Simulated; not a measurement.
# Re4F8, a composed functional: a self-consistent calculation at fixed positions

Program: an electronic-structure code (development build), plane waves with its own PAW datasets. The cell is a known structure type with other elements put in, at an estimated volume. It was generated, and needn't be a real material.

## Input

Lengths are in Å, energies in eV and positions fractional. Keys for the starting density, mixing and convergence are left out.

```yaml
crystal:
  lattice:
    - [4.31703804, 0.0, 0.0]
    - [0.0, 5.3172175, 0.0]
    - [0.0, 0.0, 4.73599214]
  atoms:
    - { symbol: Re, position: [0.0, 0.1522, 0.25] }
    - { symbol: Re, position: [0.5, 0.3478, 0.75] }
    - { symbol: Re, position: [0.0, 0.8478, 0.75] }
    - { symbol: Re, position: [0.5, 0.6522, 0.25] }
    - { symbol: F, position: [0.7336, 0.6245, 0.9186] }
    - { symbol: F, position: [0.7664, 0.8755, 0.4186] }
    - { symbol: F, position: [0.2336, 0.8755, 0.0814] }
    - { symbol: F, position: [0.2664, 0.6245, 0.5814] }
    - { symbol: F, position: [0.2664, 0.3755, 0.0814] }
    - { symbol: F, position: [0.2336, 0.1245, 0.5814] }
    - { symbol: F, position: [0.7664, 0.1245, 0.9186] }
    - { symbol: F, position: [0.7336, 0.3755, 0.4186] }
kpoints:
  mp_grid: { grid: [4, 4, 4], shift: [0.5, 0.5, 0.0] }
magnetization:
  spin_polarized: false
scf:
  occupations: { method: fermi_dirac }
  lower_state_search: "off"
hamiltonian:
  pseudopotentials: { kind: paw }
  xc: { exchange: r2scan, correlation: pbe }
basis:
  ecutwfc: 500
```

## Result

- Free energy: -49962.9502 eV per cell, -4163.5792 eV per atom (its zero depends on the PAW datasets)
- Energy extrapolated to zero smearing: -49962.8079 eV per cell
- Valence electrons: 116
- k-points at the start of the run: 12
- Spin: not polarised

Electrons near each atom are the smooth valence density's integral over a sphere (radii in Å: Re 1.40, F 0.96). The spheres may overlap, only waves up to 11 Å⁻¹ are summed, and the values aren't ionic charges.

| Atom | Electrons |
|---|---|
| Re 1 | 15.53 |
| Re 2 | 15.53 |
| Re 3 | 15.53 |
| Re 4 | 15.53 |
| F 5 | 7.10 |
| F 6 | 7.10 |
| F 7 | 7.10 |
| F 8 | 7.10 |
| F 9 | 7.10 |
| F 10 | 7.10 |
| F 11 | 7.10 |
| F 12 | 7.10 |

Long-wave Fourier components of the smooth valence density, as its integral over the cell times exp(-iG·r), in electrons:

| h k l | d, Å | Re | Im |
|---|---|---|---|
| 1 1 0 | 3.352 | 24.8 | 0.00 |
| 1 -1 0 | 3.352 | 24.8 | 0.00 |
| 1 1 1 | 2.736 | -23.5 | 0.00 |
| 1 1 -1 | 2.736 | 23.5 | 0.00 |
| 1 -1 1 | 2.736 | 23.5 | 0.00 |
| 1 -1 -1 | 2.736 | -23.5 | 0.00 |
| 0 2 0 | 2.659 | -9.48 | 0.00 |
| 0 0 2 | 2.368 | -5.89 | 0.00 |
| 0 2 1 | 2.318 | -4.97 | 0.00 |
| 0 2 -1 | 2.318 | 4.97 | 0.00 |
| 2 0 0 | 2.159 | -11.7 | 0.00 |
| 1 0 2 | 2.076 | -28.0 | 0.00 |
| 1 0 -2 | 2.076 | 28.0 | 0.00 |
| 1 2 1 | 2.042 | 28.1 | 0.00 |

This state isn't known to be the ground state.
